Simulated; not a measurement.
# ScAg, PBE0: a self-consistent calculation at fixed positions

Program: an electronic-structure code (development build), plane waves with its own PAW datasets. The cell is a known structure type with other elements put in, then strained and with its atoms displaced. It was generated, and needn't be a real material.

## Input

Lengths are in Å, energies in eV and positions fractional. Keys for the starting density, mixing and convergence are left out.

```yaml
crystal:
  lattice:
    - [3.402912, -0.006738, 0.052305]
    - [-0.006738, 3.482145, 0.018411]
    - [0.052305, 0.018411, 3.458577]
  atoms:
    - { symbol: Sc, position: [0.42136, 0.550479, 0.490267] }
    - { symbol: Ag, position: [0.028556, 0.968246, 0.957967] }
kpoints:
  mp_grid: { grid: [3, 3, 3], shift: [0, 0, 0] }
magnetization:
  spin_polarized: false
scf:
  occupations: { method: methfessel_paxton, width: 0.0168 }
hamiltonian:
  pseudopotentials: { kind: paw }
  xc: pbe0
basis:
  ecutwfc: 420
```

## Result

The hybrid ran on the mesh above. Its free energy and density were then corrected to a 5×5×5 mesh, by adding the change that a PBE run showed between the two meshes.

- Free energy: -9729.2742 eV per cell, -4864.6371 eV per atom (its zero depends on the PAW datasets)
- Valence electrons: 30
- k-points at the start of the run: 14
- Spin: not polarised

Electrons near each atom are the smooth valence density's integral over a sphere (radii in Å: Sc 1.40, Ag 1.40). The spheres may overlap, only waves up to 11 Å⁻¹ are summed, and the values aren't ionic charges.

| Atom | Electrons |
|---|---|
| Sc 1 | 9.45 |
| Ag 2 | 18.25 |

Long-wave Fourier components of the smooth valence density, as its integral over the cell times exp(-iG·r), in electrons:

| h k l | d, Å | Re | Im |
|---|---|---|---|
| 0 1 0 | 3.482 | 7.00 | 4.99 |
| 0 0 1 | 3.457 | 6.47 | 3.22 |
| 1 0 0 | 3.402 | 7.50 | -5.76 |
| 0 1 1 | 2.467 | 14.5 | 3.45 |
| 1 0 1 | 2.463 | 15.0 | 3.62 |
| 0 1 -1 | 2.440 | 15.2 | -2.58 |
| 1 -1 0 | 2.438 | 13.2 | -0.24 |
| 1 1 0 | 2.428 | 15.5 | 1.11 |
| 1 0 -1 | 2.389 | 13.8 | -2.32 |
| 1 1 1 | 2.015 | 3.99 | 1.37 |
| 1 -1 1 | 2.006 | 5.59 | -4.12 |
| 1 -1 -1 | 1.979 | 3.53 | -7.64 |
| 1 1 -1 | 1.960 | 3.83 | -2.41 |
| 0 2 0 | 1.741 | 8.82 | 0.69 |

This state isn't known to be the ground state.
